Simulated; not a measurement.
# S7KP2Pb, r2SCAN: a self-consistent calculation at fixed positions

Program: an electronic-structure code (development build), plane waves with its own PAW datasets. The cell is a known structure type with other elements put in, at an estimated volume. It was generated, and needn't be a real material.

## Input

Lengths are in Å, energies in eV and positions fractional. Keys for the starting density, mixing and convergence are left out.

```yaml
crystal:
  lattice:
    - [4.365008, 4.972525, 0.0]
    - [4.365008, -4.972525, 0.0]
    - [0.97536, 0.0, -6.224284]
  atoms:
    - { symbol: S, position: [0.7083, 0.6281, 0.296] }
    - { symbol: S, position: [0.3719, 0.2917, 0.704] }
    - { symbol: S, position: [0.8905, 0.5137, 0.824] }
    - { symbol: S, position: [0.4863, 0.1095, 0.176] }
    - { symbol: K, position: [0.916, 0.084, 0.5] }
    - { symbol: P, position: [0.9627, 0.6395, 0.0868] }
    - { symbol: P, position: [0.3605, 0.0373, 0.9132] }
    - { symbol: Pb, position: [0.5, 0.5, 0.0] }
    - { symbol: S, position: [0.0375, 0.9625, 0.0] }
    - { symbol: S, position: [0.1772, 0.5294, 0.2538] }
    - { symbol: S, position: [0.4706, 0.8228, 0.7462] }
kpoints:
  mp_grid: { grid: [3, 3, 3], shift: [0.5, 0.5, 0.5] }
magnetization:
  spin_polarized: false
scf:
  occupations: { method: cold, width: 0.0618 }
  lower_state_search: "off"
hamiltonian:
  pseudopotentials: { kind: paw }
  xc: r2scan
basis:
  ecutwfc: 500
```

## Result

- Free energy: -21327.2507 eV per cell, -1938.8410 eV per atom (its zero depends on the PAW datasets)
- Energy extrapolated to zero smearing: -21327.2479 eV per cell
- Valence electrons: 75
- k-points at the start of the run: 10
- Spin: not polarised

Electrons near each atom are the smooth valence density's integral over a sphere (radii in Å: S 1.32, K 1.40, P 1.39, Pb 1.40). The spheres may overlap, only waves up to 11 Å⁻¹ are summed, and the values aren't ionic charges.

| Atom | Electrons |
|---|---|
| S 1 | 5.50 |
| S 2 | 5.50 |
| S 3 | 5.49 |
| S 4 | 5.49 |
| K 5 | 7.79 |
| P 6 | 5.66 |
| P 7 | 5.66 |
| Pb 8 | 12.14 |
| S 9 | 5.52 |
| S 10 | 5.50 |
| S 11 | 5.50 |

Long-wave Fourier components of the smooth valence density, as its integral over the cell times exp(-iG·r), in electrons:

| h k l | d, Å | Re | Im |
|---|---|---|---|
| 0 1 0 | 6.516 | -7.78 | 0.86 |
| 1 0 0 | 6.516 | -7.78 | -0.86 |
| 0 0 1 | 6.224 | 17.0 | 0.00 |
| 1 -1 0 | 4.973 | 11.1 | -5.28 |
| 0 1 1 | 4.789 | -7.77 | 8.62 |
| 1 0 1 | 4.789 | -7.77 | -8.62 |
| 1 1 0 | 4.312 | 2.59 | 0.00 |
| 0 1 -1 | 4.259 | -12.5 | 1.16 |
| 1 0 -1 | 4.259 | -12.5 | -1.16 |
| 1 -1 1 | 3.885 | 3.59 | -12.2 |
| 1 -1 -1 | 3.885 | 3.59 | -12.2 |
| 1 1 1 | 3.833 | 7.92 | 0.00 |
| 1 1 -1 | 3.313 | -3.20 | 0.00 |
| 0 2 0 | 3.258 | 16.4 | -9.65 |

This state isn't known to be the ground state.
